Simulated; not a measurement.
# Mg4Pt2Si2, PBE with spin-orbit coupling: a self-consistent calculation at fixed positions

Program: an electronic-structure code (development build), plane waves with its own PAW datasets. The cell is strained, with displaced atoms. It was generated, and needn't be a real material.

## Input

Lengths are in Å, energies in eV and positions fractional. Keys for the starting density, mixing and convergence are left out.

```yaml
crystal:
  lattice:
    - [2.215043, 3.752257, 0.026796]
    - [-2.163514, 3.722507, 0.088104]
    - [-0.123105, 0.133205, 8.652803]
  atoms:
    - { symbol: Mg, position: [0.401035, 0.248168, 0.563934] }
    - { symbol: Mg, position: [0.661117, 0.641979, 0.066399] }
    - { symbol: Mg, position: [0.32224, 0.390448, 0.909361] }
    - { symbol: Mg, position: [0.645836, 0.724924, 0.397685] }
    - { symbol: Pt, position: [0.343799, 0.350284, 0.228472] }
    - { symbol: Pt, position: [0.731285, 0.607758, 0.742454] }
    - { symbol: Si, position: [0.06038, 0.893904, 0.246178] }
    - { symbol: Si, position: [0.007497, 0.976868, 0.763391] }
kpoints:
  mp_grid: { grid: [5, 5, 2], shift: [0.5, 0.5, 0.5] }
magnetization:
  noncollinear: true
  spin_orbit: true
scf:
  occupations: { method: fermi_dirac }
hamiltonian:
  pseudopotentials: { kind: paw_fr }
  xc: pbe
basis:
  ecutwfc: 420
```

## Result

- Free energy: -34084.8988 eV per cell, -4260.6124 eV per atom (its zero depends on the PAW datasets)
- Energy extrapolated to zero smearing: -34084.8650 eV per cell
- Valence electrons: 84
- k-points at the start of the run: 25
- Spin: spinor wavefunctions, with every site's spin moment under 0.01 μB

Electrons near each atom are the smooth valence density's integral over a sphere (radii in Å: Mg 1.40, Pt 1.40, Si 1.40). The spheres may overlap, only waves up to 11 Å⁻¹ are summed, and the values aren't ionic charges.

| Atom | Electrons |
|---|---|
| Mg 1 | 9.00 |
| Mg 2 | 9.10 |
| Mg 3 | 9.21 |
| Mg 4 | 9.16 |
| Pt 5 | 17.32 |
| Pt 6 | 17.16 |
| Si 7 | 3.95 |
| Si 8 | 3.48 |

Long-wave Fourier components of the smooth valence density, as the integral over the cell of the density times exp(-iG·r), in electrons:

| h k l | d, Å | Re | Im |
|---|---|---|---|
| 0 0 1 | 8.647 | 2.19 | -0.56 |
| 0 0 2 | 4.324 | -14.9 | -1.49 |
| 1 0 0 | 3.800 | -23.9 | 2.58 |
| 0 1 0 | 3.753 | -26.7 | 0.06 |
| 1 1 0 | 3.736 | -22.1 | 2.70 |
| 0 1 1 | 3.494 | -13.3 | -1.93 |
| 1 0 -1 | 3.491 | 13.5 | -8.27 |
| 1 1 1 | 3.469 | 14.0 | -0.34 |
| 1 0 1 | 3.468 | -9.04 | 3.02 |
| 0 1 -1 | 3.394 | -4.53 | 3.17 |
| 1 1 -1 | 3.391 | -4.88 | 1.37 |
| 0 1 2 | 2.892 | 1.82 | -0.45 |
| 0 0 3 | 2.882 | -1.77 | -0.41 |
| 1 1 2 | 2.871 | 0.36 | 0.04 |

This state isn't known to be the ground state.
